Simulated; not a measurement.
# Au6Ge2Sr2, r2SCAN: a self-consistent calculation at fixed positions

Program: an electronic-structure code (development build), plane waves with its own PAW datasets. The cell is strained, with displaced atoms. It was generated, and needn't be a real material.

## Input

Lengths are in Å, energies in eV and positions fractional. Keys for the starting density, mixing and convergence are left out.

```yaml
crystal:
  lattice:
    - [6.34614, 0.029538, -0.07135]
    - [0.029538, 6.337581, -0.055958]
    - [-0.062917, -0.049344, 5.580886]
  atoms:
    - { symbol: Au, position: [0.003903, 0.489187, 0.484345] }
    - { symbol: Au, position: [0.00732, 0.991453, 0.517562] }
    - { symbol: Au, position: [0.51101, 0.005827, 0.484275] }
    - { symbol: Au, position: [0.483329, 0.50011, 0.514274] }
    - { symbol: Au, position: [0.238667, 0.246206, 0.808427] }
    - { symbol: Au, position: [0.751991, 0.762713, 0.191542] }
    - { symbol: Ge, position: [0.253904, 0.249644, 0.255032] }
    - { symbol: Ge, position: [0.740343, 0.725468, 0.71788] }
    - { symbol: Sr, position: [0.223473, 0.730848, 0.005031] }
    - { symbol: Sr, position: [0.74435, 0.225448, 0.981066] }
kpoints:
  mp_grid: { grid: [3, 3, 3], shift: [0.5, 0.5, 0.5] }
magnetization:
  spin_polarized: false
scf:
  occupations: { method: methfessel_paxton, width: 0.1548 }
  lower_state_search: "off"
hamiltonian:
  pseudopotentials: { kind: paw }
  xc: r2scan
basis:
  ecutwfc: 500
```

## Result

- Free energy: -94702.0863 eV per cell, -9470.2086 eV per atom (its zero depends on the PAW datasets)
- Energy extrapolated to zero smearing: -94702.0823 eV per cell
- Valence electrons: 162
- k-points at the start of the run: 14
- Spin: not polarised

Electrons near each atom are the smooth valence density's integral over a sphere (radii in Å: Au 1.40, Ge 1.40, Sr 1.40). The spheres may overlap, only waves up to 11 Å⁻¹ are summed, and the values aren't ionic charges.

| Atom | Electrons |
|---|---|
| Au 1 | 17.95 |
| Au 2 | 17.89 |
| Au 3 | 17.93 |
| Au 4 | 17.95 |
| Au 5 | 17.99 |
| Au 6 | 17.93 |
| Ge 7 | 13.16 |
| Ge 8 | 13.13 |
| Sr 9 | 7.97 |
| Sr 10 | 7.96 |

Long-wave Fourier components of the smooth valence density, as the integral over the cell of the density times exp(-iG·r), in electrons:

| h k l | d, Å | Re | Im |
|---|---|---|---|
| 1 0 0 | 6.345 | 1.51 | -1.67 |
| 0 1 0 | 6.337 | 0.12 | -1.01 |
| 0 0 1 | 5.579 | -41.2 | 0.47 |
| 1 1 0 | 4.504 | -40.3 | 3.56 |
| 1 -1 0 | 4.463 | 40.0 | 2.80 |
| 1 0 -1 | 4.237 | -3.02 | -0.97 |
| 0 1 -1 | 4.224 | -4.71 | 0.98 |
| 0 1 1 | 4.152 | 6.86 | -3.16 |
| 1 0 1 | 4.144 | 5.63 | 0.34 |
| 1 1 -1 | 3.554 | -1.42 | -5.52 |
| 1 -1 -1 | 3.491 | -4.41 | -5.11 |
| 1 -1 1 | 3.480 | -2.35 | 3.96 |
| 1 1 1 | 3.457 | 7.71 | 6.85 |
| 2 0 0 | 3.172 | -4.91 | -4.98 |

This state isn't known to be the ground state.
